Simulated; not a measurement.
# Ni4Se4Sb4, r2SCAN: a self-consistent calculation at fixed positions

Program: an electronic-structure code (development build), plane waves with its own PAW datasets. The cell is a crystal's, with a point defect. It was generated, and needn't be a real material.

## Input

Lengths are in Å, energies in eV and positions fractional. Keys for the starting density, mixing and convergence are left out.

```yaml
crystal:
  lattice:
    - [5.860112, -0.039725, 0.026704]
    - [-0.039725, 5.907572, -0.053052]
    - [0.026704, -0.053052, 6.022961]
  atoms:
    - { symbol: Ni, position: [0.009412, 0.985654, 0.983749] }
    - { symbol: Se, position: [0.513015, 0.056768, 0.539365] }
    - { symbol: Ni, position: [0.502154, 0.563427, 0.976357] }
    - { symbol: Ni, position: [0.086298, 0.497329, 0.552125] }
    - { symbol: Sb, position: [0.663395, 0.6304, 0.652132] }
    - { symbol: Sb, position: [0.895409, 0.339763, 0.111248] }
    - { symbol: Sb, position: [0.170913, 0.856895, 0.381689] }
    - { symbol: Sb, position: [0.396628, 0.123617, 0.849671] }
    - { symbol: Se, position: [0.329872, 0.347773, 0.361295] }
    - { symbol: Se, position: [0.142626, 0.633819, 0.861141] }
    - { symbol: Ni, position: [0.879914, 0.178724, 0.705188] }
    - { symbol: Se, position: [0.66633, 0.846906, 0.085626] }
kpoints:
  mp_grid: { grid: [3, 3, 3], shift: [0.0, 0.5, 0.5] }
magnetization:
  spin_polarized: false
scf:
  occupations: { method: cold, width: 0.1309 }
  lower_state_search: "off"
hamiltonian:
  pseudopotentials: { kind: paw }
  xc: r2scan
basis:
  ecutwfc: 500
```

## Result

- Free energy: -71281.5392 eV per cell, -5940.1283 eV per atom (its zero depends on the PAW datasets)
- Energy extrapolated to zero smearing: -71281.5363 eV per cell
- Valence electrons: 196
- k-points at the start of the run: 14
- Spin: not polarised

Electrons near each atom are the smooth valence density's integral over a sphere (radii in Å: Ni 1.38, Se 1.40, Sb 1.40). The spheres may overlap, only waves up to 11 Å⁻¹ are summed, and the values aren't ionic charges.

| Atom | Electrons |
|---|---|
| Ni 1 | 18.33 |
| Se 2 | 16.01 |
| Ni 3 | 18.51 |
| Ni 4 | 18.70 |
| Sb 5 | 13.26 |
| Sb 6 | 13.20 |
| Sb 7 | 13.21 |
| Sb 8 | 13.73 |
| Se 9 | 15.55 |
| Se 10 | 15.64 |
| Ni 11 | 17.74 |
| Se 12 | 15.55 |

Long-wave Fourier components of the smooth valence density, as the integral over the cell of the density times exp(-iG·r), in electrons:

| h k l | d, Å | Re | Im |
|---|---|---|---|
| 0 0 1 | 6.022 | 11.6 | 25.6 |
| 0 1 0 | 5.907 | -2.93 | -2.06 |
| 1 0 0 | 5.859 | 6.54 | -8.28 |
| 0 1 -1 | 4.255 | 4.26 | 16.5 |
| 1 0 1 | 4.218 | -6.25 | 20.6 |
| 1 -1 0 | 4.188 | -0.54 | 17.2 |
| 1 0 -1 | 4.181 | 8.90 | 11.7 |
| 0 1 1 | 4.180 | 10.5 | 13.5 |
| 1 1 0 | 4.132 | 0.78 | 5.01 |
| 1 -1 1 | 3.469 | 25.9 | -4.07 |
| 1 1 -1 | 3.417 | 28.6 | -18.3 |
| 1 -1 -1 | 3.408 | 33.9 | 21.3 |
| 1 1 1 | 3.397 | 31.0 | -9.99 |
| 0 0 2 | 3.011 | 33.3 | -1.88 |

This state isn't known to be the ground state. Spin polarisation was switched off, and a magnetic state may lie much lower.
